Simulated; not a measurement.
# NbBr, PBE: a self-consistent calculation at fixed positions

Program: an electronic-structure code (development build), plane waves with its own PAW datasets. The cell is a known structure type with other elements put in, then strained and with its atoms displaced. It was generated, and needn't be a real material.

## Input

Lengths are in Å, energies in eV and positions fractional. Keys for the starting density, mixing and convergence are left out.

```yaml
crystal:
  lattice:
    - [-2.973199, 2.983535, -0.023545]
    - [3.017479, 0.018302, 3.289062]
    - [3.036753, 3.046131, -0.000633]
  atoms:
    - { symbol: Nb, position: [0.998645, 0.951476, 0.01414] }
    - { symbol: Br, position: [0.565375, 0.038947, 0.501117] }
kpoints:
  mp_grid: { grid: [5, 6, 5], shift: [0.5, 0.0, 0.0] }
magnetization:
  spin_polarized: false
scf:
  occupations: { method: fermi_dirac }
  lower_state_search: "off"
hamiltonian:
  pseudopotentials: { kind: paw }
  xc: pbe
basis:
  ecutwfc: 420
```

## Result

- Free energy: -7332.4987 eV per cell, -3666.2493 eV per atom (its zero depends on the PAW datasets)
- Energy extrapolated to zero smearing: -7332.4010 eV per cell
- Valence electrons: 20
- k-points at the start of the run: 76
- Spin: not polarised

Electrons near each atom are the smooth valence density's integral over a sphere (radii in Å: Nb 1.40, Br 1.40). The spheres may overlap, only waves up to 11 Å⁻¹ are summed, and the values aren't ionic charges.

| Atom | Electrons |
|---|---|
| Nb 1 | 10.94 |
| Br 2 | 6.03 |

Long-wave Fourier components of the smooth valence density, as its integral over the cell times exp(-iG·r), in electrons:

| h k l | d, Å | Re | Im |
|---|---|---|---|
| 0 0 1 | 3.596 | 4.30 | -0.68 |
| 0 1 1 | 3.596 | 4.23 | 2.70 |
| 1 -1 0 | 3.561 | 3.99 | -1.72 |
| 1 0 0 | 3.526 | 4.55 | 1.56 |
| 0 1 0 | 3.277 | 10.1 | 1.45 |
| 1 0 1 | 3.014 | 9.28 | -1.66 |
| 1 -1 -1 | 3.004 | 9.32 | -1.83 |
| 1 -1 1 | 2.228 | 5.52 | -1.94 |
| 1 -2 -1 | 2.223 | 5.25 | -2.15 |
| 1 1 1 | 2.210 | 5.39 | 0.28 |
| 1 0 -1 | 2.206 | 5.63 | -0.04 |
| 0 1 2 | 2.151 | 5.38 | 0.27 |
| 2 -1 0 | 2.106 | 4.86 | -1.73 |
| 1 -2 0 | 1.948 | 2.37 | -2.04 |

This state isn't known to be the ground state.
